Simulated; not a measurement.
# O7Be4Te, BLYP: a self-consistent calculation at fixed positions

Program: an electronic-structure code (development build), plane waves with its own PAW datasets. The cell is a known structure type with other elements put in, at an estimated volume, with no exact symmetry. It was generated, and needn't be a real material.

## Input

Lengths are in Å, energies in eV and positions fractional. Keys for the starting density, mixing and convergence are left out.

```yaml
crystal:
  lattice:
    - [0.00337425, 3.95447425, 3.96001216]
    - [3.95106654, 0.00343407, 3.95995234]
    - [3.95350294, 3.95685184, 0.00099666]
  atoms:
    - { symbol: O, position: [0.763387, 0.738217, 0.751188] }
    - { symbol: O, position: [0.741882, 0.268412, 0.240285] }
    - { symbol: O, position: [0.762967, 0.248486, 0.741096] }
    - { symbol: O, position: [0.238595, 0.744327, 0.742575] }
    - { symbol: O, position: [0.257105, 0.747599, 0.259427] }
    - { symbol: O, position: [0.73871, 0.743214, 0.248453] }
    - { symbol: O, position: [0.25997, 0.23793, 0.752048] }
    - { symbol: Be, position: [0.630491, 0.626796, 0.622614] }
    - { symbol: Be, position: [0.127987, 0.615079, 0.615093] }
    - { symbol: Be, position: [0.62625, 0.631039, 0.122725] }
    - { symbol: Be, position: [0.633021, 0.11354, 0.639578] }
    - { symbol: Te, position: [0.990812, 0.009352, 0.001186] }
kpoints:
  mp_grid: { grid: [4, 4, 4], shift: [0.5, 0.5, 0.0] }
magnetization:
  spin_polarized: false
scf:
  occupations: { method: fermi_dirac }
  lower_state_search: "off"
hamiltonian:
  pseudopotentials: { kind: paw }
  xc: blyp
basis:
  ecutwfc: 420
```

## Result

- Free energy: -11363.2301 eV per cell, -946.9358 eV per atom (its zero depends on the PAW datasets)
- Energy extrapolated to zero smearing: -11363.2278 eV per cell
- Valence electrons: 66
- k-points at the start of the run: 32
- Spin: not polarised

Electrons near each atom are the smooth valence density's integral over a sphere (radii in Å: O 0.95, Be 1.31, Te 1.40). The spheres may overlap, only waves up to 11 Å⁻¹ are summed, and the values aren't ionic charges.

| Atom | Electrons |
|---|---|
| O 1 | 5.89 |
| O 2 | 5.79 |
| O 3 | 5.83 |
| O 4 | 5.74 |
| O 5 | 5.78 |
| O 6 | 5.79 |
| O 7 | 5.80 |
| Be 8 | 3.31 |
| Be 9 | 3.96 |
| Be 10 | 4.13 |
| Be 11 | 3.37 |
| Te 12 | 14.61 |

Long-wave Fourier components of the smooth valence density, as the integral over the cell of the density times exp(-iG·r), in electrons:

| h k l | d, Å | Re | Im |
|---|---|---|---|
| 1 1 1 | 4.569 | 8.48 | -6.94 |
| 0 0 1 | 4.568 | 10.1 | 6.68 |
| 1 0 0 | 4.564 | 10.6 | 7.39 |
| 0 1 0 | 4.564 | 9.41 | 6.19 |
| 1 1 0 | 3.959 | 15.8 | -0.93 |
| 1 0 1 | 3.954 | 15.8 | 2.96 |
| 0 1 1 | 3.951 | 16.0 | -0.51 |
| 2 1 1 | 2.798 | 4.18 | 1.51 |
| 0 1 -1 | 2.797 | 4.12 | -1.62 |
| 1 2 1 | 2.797 | 4.39 | -1.98 |
| 1 1 2 | 2.797 | 4.31 | -0.36 |
| 1 0 -1 | 2.796 | 4.15 | -0.36 |
| 1 -1 0 | 2.793 | 4.16 | -0.32 |
| 2 2 1 | 2.388 | 7.47 | 3.52 |

This state isn't known to be the ground state.
